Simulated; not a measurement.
# SbF6Na, r2SCAN: a self-consistent calculation at fixed positions

Program: an electronic-structure code (development build), plane waves with its own PAW datasets. The cell matches entry 2310685 of the Crystallography Open Database, at 0.994 times its volume per atom.

## Input

Lengths are in Å, energies in eV and positions fractional. Keys for the starting density, mixing and convergence are left out.

```yaml
crystal:
  lattice:
    - [0.0, 4.08357, 4.08357]
    - [4.08357, 0.0, 4.08357]
    - [4.08357, 4.08357, 0.0]
  atoms:
    - { symbol: Sb, position: [0.0, 0.0, 0.0] }
    - { symbol: F, position: [0.783, 0.217, 0.217] }
    - { symbol: F, position: [0.217, 0.783, 0.217] }
    - { symbol: F, position: [0.217, 0.783, 0.783] }
    - { symbol: F, position: [0.783, 0.217, 0.783] }
    - { symbol: F, position: [0.217, 0.217, 0.783] }
    - { symbol: F, position: [0.783, 0.783, 0.217] }
    - { symbol: Na, position: [0.5, 0.5, 0.5] }
kpoints:
  mp_grid: { grid: [4, 4, 4], shift: [0.0, 0.0, 0.0] }
magnetization:
  spin_polarized: false
scf:
  occupations: { method: fermi_dirac, width: 0.0646 }
  lower_state_search: "off"
hamiltonian:
  pseudopotentials: { kind: paw }
  xc: r2scan
basis:
  ecutwfc: 500
```

## Result

- Free energy: -12849.1647 eV per cell, -1606.1456 eV per atom (its zero depends on the PAW datasets)
- Energy extrapolated to zero smearing: -12849.1647 eV per cell
- Valence electrons: 66
- k-points at the start of the run: 8
- Spin: not polarised

Electrons near each atom are the smooth valence density's integral over a sphere (radii in Å: Sb 1.40, F 0.96, Na 1.40). The spheres may overlap, only waves up to 11 Å⁻¹ are summed, and the values aren't ionic charges.

| Atom | Electrons |
|---|---|
| Sb 1 | 16.10 |
| F 2 | 6.88 |
| F 3 | 6.88 |
| F 4 | 6.88 |
| F 5 | 6.88 |
| F 6 | 6.88 |
| F 7 | 6.88 |
| Na 8 | 8.31 |

Long-wave Fourier components of the smooth valence density, as its integral over the cell times exp(-iG·r), in electrons:

| h k l | d, Å | Re | Im |
|---|---|---|---|
| 0 0 1 | 4.715 | 11.5 | 0.00 |
| 0 1 0 | 4.715 | 11.5 | 0.00 |
| 1 0 0 | 4.715 | 11.5 | 0.00 |
| 1 1 1 | 4.715 | 11.5 | 0.00 |
| 0 1 1 | 4.084 | 31.3 | 0.00 |
| 1 0 1 | 4.084 | 31.3 | 0.00 |
| 1 1 0 | 4.084 | 31.3 | 0.00 |
| 0 1 -1 | 2.888 | 6.00 | 0.00 |
| 1 0 -1 | 2.888 | 6.00 | 0.00 |
| 1 1 2 | 2.888 | 6.00 | 0.00 |
| 1 2 1 | 2.888 | 6.00 | 0.00 |
| 1 -1 0 | 2.888 | 6.00 | 0.00 |
| 2 1 1 | 2.888 | 6.00 | 0.00 |
| 0 1 2 | 2.462 | -0.35 | 0.00 |

This state isn't known to be the ground state.
